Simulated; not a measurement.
# Te4In2Cd, PBEsol: a self-consistent calculation at fixed positions

Program: an electronic-structure code (development build), plane waves with its own PAW datasets. The cell is a crystal's, with a point defect. It was generated, and needn't be a real material.

## Input

Lengths are in Å, energies in eV and positions fractional. Keys for the starting density, mixing and convergence are left out.

```yaml
crystal:
  lattice:
    - [0.009708, 6.154973, -0.0096]
    - [6.185053, 0.009708, 0.002427]
    - [3.094955, 3.091934, -6.187884]
  atoms:
    - { symbol: Te, position: [0.019963, 0.949773, 0.027675] }
    - { symbol: In, position: [0.472543, 0.501925, 0.96846] }
    - { symbol: In, position: [0.772571, 0.278832, 0.468994] }
    - { symbol: Te, position: [0.397388, 0.389006, 0.732471] }
    - { symbol: Te, position: [0.565406, 0.026343, 0.326922] }
    - { symbol: Te, position: [0.931767, 0.870307, 0.768552] }
    - { symbol: Cd, position: [0.156687, 0.584581, 0.256716] }
kpoints:
  mp_grid: { grid: [3, 3, 3], shift: [0.0, 0.5, 0.5] }
magnetization:
  spin_polarized: false
scf:
  occupations: { method: fermi_dirac, width: 0.0271 }
  lower_state_search: "off"
hamiltonian:
  pseudopotentials: { kind: paw }
  xc: pbesol
basis:
  ecutwfc: 420
```

## Result

- Free energy: -46837.2917 eV per cell, -6691.0417 eV per atom (its zero depends on the PAW datasets)
- Energy extrapolated to zero smearing: -46837.2869 eV per cell
- Valence electrons: 110
- k-points at the start of the run: 14
- Spin: not polarised

Electrons near each atom are the smooth valence density's integral over a sphere (radii in Å: Te 1.40, In 1.40, Cd 1.40). The spheres may overlap, only waves up to 11 Å⁻¹ are summed, and the values aren't ionic charges.

| Atom | Electrons |
|---|---|
| Te 1 | 14.26 |
| In 2 | 11.71 |
| In 3 | 11.60 |
| Te 4 | 14.34 |
| Te 5 | 14.03 |
| Te 6 | 14.19 |
| Cd 7 | 18.99 |

Long-wave Fourier components of the smooth valence density, as its integral over the cell times exp(-iG·r), in electrons:

| h k l | d, Å | Re | Im |
|---|---|---|---|
| 0 0 1 | 6.184 | 6.43 | -5.08 |
| 0 1 0 | 5.534 | -3.12 | 1.46 |
| 0 1 1 | 5.530 | 4.91 | 15.7 |
| 1 0 1 | 5.517 | 3.77 | -16.2 |
| 1 0 0 | 5.503 | 2.96 | -4.59 |
| 1 1 1 | 4.370 | 15.4 | 17.7 |
| 1 -1 0 | 4.356 | 7.56 | 1.20 |
| 1 1 2 | 3.571 | 20.6 | -42.4 |
| 1 1 0 | 3.566 | 23.2 | 41.9 |
| 1 -1 1 | 3.566 | 43.8 | 40.2 |
| 1 -1 -1 | 3.557 | 19.3 | -49.1 |
| 0 1 -1 | 3.432 | -3.43 | 13.9 |
| 1 0 2 | 3.430 | -8.43 | 7.37 |
| 0 1 2 | 3.429 | 9.61 | -7.90 |

This state isn't known to be the ground state.
